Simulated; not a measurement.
# Pb2Ti2O6, PBE +U: a self-consistent calculation at fixed positions

Program: an electronic-structure code (development build), plane waves with its own PAW datasets. The cell matches entry 2107529 of the Crystallography Open Database, at 1.042 times its volume per atom.

## Input

Lengths are in Å, energies in eV and positions fractional. Keys for the starting density, mixing and convergence are left out.

```yaml
crystal:
  lattice:
    - [8.03561668, 0.0, 0.0]
    - [0.0, 4.01780834, 0.0]
    - [0.0, 0.0, 4.01780834]
  atoms:
    - { symbol: Pb, position: [0.0, 0.0, 0.0] }
    - { symbol: Pb, position: [0.5, 0.0, 0.0] }
    - { symbol: Ti, position: [0.25, 0.5, 0.5], spin: 1.0 }
    - { symbol: Ti, position: [0.75, 0.5, 0.5], spin: 1.0 }
    - { symbol: O, position: [0.0, 0.5, 0.5] }
    - { symbol: O, position: [0.5, 0.5, 0.5] }
    - { symbol: O, position: [0.25, 0.0, 0.5] }
    - { symbol: O, position: [0.75, 0.0, 0.5] }
    - { symbol: O, position: [0.25, 0.5, 0.0] }
    - { symbol: O, position: [0.75, 0.5, 0.0] }
kpoints:
  mp_grid: { grid: [3, 5, 5], shift: [0.0, 0.5, 0.5] }
magnetization:
  spin_polarized: true
scf:
  occupations: { method: fermi_dirac }
hamiltonian:
  pseudopotentials: { kind: paw }
  xc: pbe
  hubbard:
    projectors: all-electron-ortho-atomic
    sites: [{ species: Ti, l: d, u: 5.41, j: 0.71 }]
total_charge: 2
basis:
  ecutwfc: 420
```

## Result

- Free energy: -32235.7917 eV per cell, -3223.5792 eV per atom (its zero depends on the PAW datasets)
- Energy extrapolated to zero smearing: -32235.6906 eV per cell
- Valence electrons: 86
- k-points at the start of the run: 12
- Spin: collinear
- Total spin moment of the cell: about -1.7 μB

Electrons near each atom are the smooth valence density's integral over a sphere (radii in Å: Pb 1.40, Ti 1.40, O 0.95). The spheres may overlap, only waves up to 11 Å⁻¹ are summed, and the values aren't ionic charges. The spin moments are the program's own, from other spheres that don't overlap.

| Atom | Electrons | Spin moment, μB |
|---|---|---|
| Pb 1 | 11.61 | -0.03 |
| Pb 2 | 11.61 | -0.03 |
| Ti 3 | 11.29 | 0.06 |
| Ti 4 | 11.29 | 0.06 |
| O 5 | 5.57 | -0.27 |
| O 6 | 5.57 | -0.27 |
| O 7 | 5.56 | -0.27 |
| O 8 | 5.56 | -0.27 |
| O 9 | 5.56 | -0.27 |
| O 10 | 5.56 | -0.27 |

Long-wave Fourier components of the smooth valence density, as its integral over the cell times exp(-iG·r), in electrons:

| h k l | d, Å | Re | Im |
|---|---|---|---|
| 0 0 1 | 4.018 | -8.40 | 0.00 |
| 0 1 0 | 4.018 | -8.40 | 0.00 |
| 2 0 0 | 4.018 | -8.40 | 0.00 |
| 0 1 1 | 2.841 | 18.9 | 0.00 |
| 0 1 -1 | 2.841 | 18.9 | 0.00 |
| 2 0 1 | 2.841 | 18.9 | 0.00 |
| 2 0 -1 | 2.841 | 18.9 | 0.00 |
| 2 1 0 | 2.841 | 18.9 | 0.00 |
| 2 -1 0 | 2.841 | 18.9 | 0.00 |
| 2 1 1 | 2.320 | 21.3 | 0.00 |
| 2 1 -1 | 2.320 | 21.3 | 0.00 |
| 2 -1 1 | 2.320 | 21.3 | 0.00 |
| 2 -1 -1 | 2.320 | 21.3 | 0.00 |
| 0 0 2 | 2.009 | 36.3 | 0.00 |

This state isn't known to be the ground state.
